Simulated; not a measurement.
# Si2Os2Th, r2SCAN: a self-consistent calculation at fixed positions

Program: an electronic-structure code (development build), plane waves with its own PAW datasets. The cell is a known structure type with other elements put in, then strained and with its atoms displaced. It was generated, and needn't be a real material.

## Input

Lengths are in Å, energies in eV and positions fractional. Keys for the starting density, mixing and convergence are left out.

```yaml
crystal:
  lattice:
    - [-0.023643, 4.207973, -0.150788]
    - [4.105161, -0.023643, 0.081081]
    - [1.944572, 2.271046, -5.156792]
  atoms:
    - { symbol: Si, position: [0.397457, 0.373248, 0.231672] }
    - { symbol: Si, position: [0.631741, 0.65105, 0.735759] }
    - { symbol: Os, position: [0.755838, 0.281901, 0.486817] }
    - { symbol: Os, position: [0.24218, 0.770053, 0.493795] }
    - { symbol: Th, position: [0.99968, 0.973222, 0.999344] }
kpoints:
  mp_grid: { grid: [5, 5, 4], shift: [0.5, 0.0, 0.5] }
magnetization:
  spin_polarized: false
scf:
  occupations: { method: gaussian, width: 0.084 }
  lower_state_search: "off"
hamiltonian:
  pseudopotentials: { kind: paw }
  xc: r2scan
basis:
  ecutwfc: 500
```

## Result

- Free energy: -37321.4365 eV per cell, -7464.2873 eV per atom (its zero depends on the PAW datasets)
- Energy extrapolated to zero smearing: -37321.4321 eV per cell
- Valence electrons: 52
- k-points at the start of the run: 50
- Spin: not polarised

Electrons near each atom are the smooth valence density's integral over a sphere (radii in Å: Si 1.40, Os 1.40, Th 1.40). The spheres may overlap, only waves up to 11 Å⁻¹ are summed, and the values aren't ionic charges.

| Atom | Electrons |
|---|---|
| Si 1 | 3.94 |
| Si 2 | 4.06 |
| Os 3 | 15.10 |
| Os 4 | 15.12 |
| Th 5 | 8.53 |

Long-wave Fourier components of the smooth valence density, as its integral over the cell times exp(-iG·r), in electrons:

| h k l | d, Å | Re | Im |
|---|---|---|---|
| 0 0 1 | 5.109 | -18.2 | -1.55 |
| 1 0 1 | 3.985 | 2.89 | -0.02 |
| 0 1 0 | 3.858 | 2.49 | 1.33 |
| 1 0 0 | 3.792 | 3.95 | 0.27 |
| 0 1 1 | 3.758 | 3.07 | 0.88 |
| 1 -1 0 | 2.949 | -12.1 | -3.74 |
| 1 1 1 | 2.921 | -12.2 | 2.22 |
| 1 0 2 | 2.742 | 4.28 | 0.16 |
| 0 1 -1 | 2.671 | 4.88 | 0.06 |
| 1 -1 1 | 2.643 | 17.9 | 3.17 |
| 0 1 2 | 2.573 | 3.43 | 0.56 |
| 1 1 2 | 2.560 | 17.7 | -0.09 |
| 1 0 -1 | 2.559 | 2.35 | -0.10 |
| 0 0 2 | 2.555 | 16.1 | 1.56 |

This state isn't known to be the ground state.
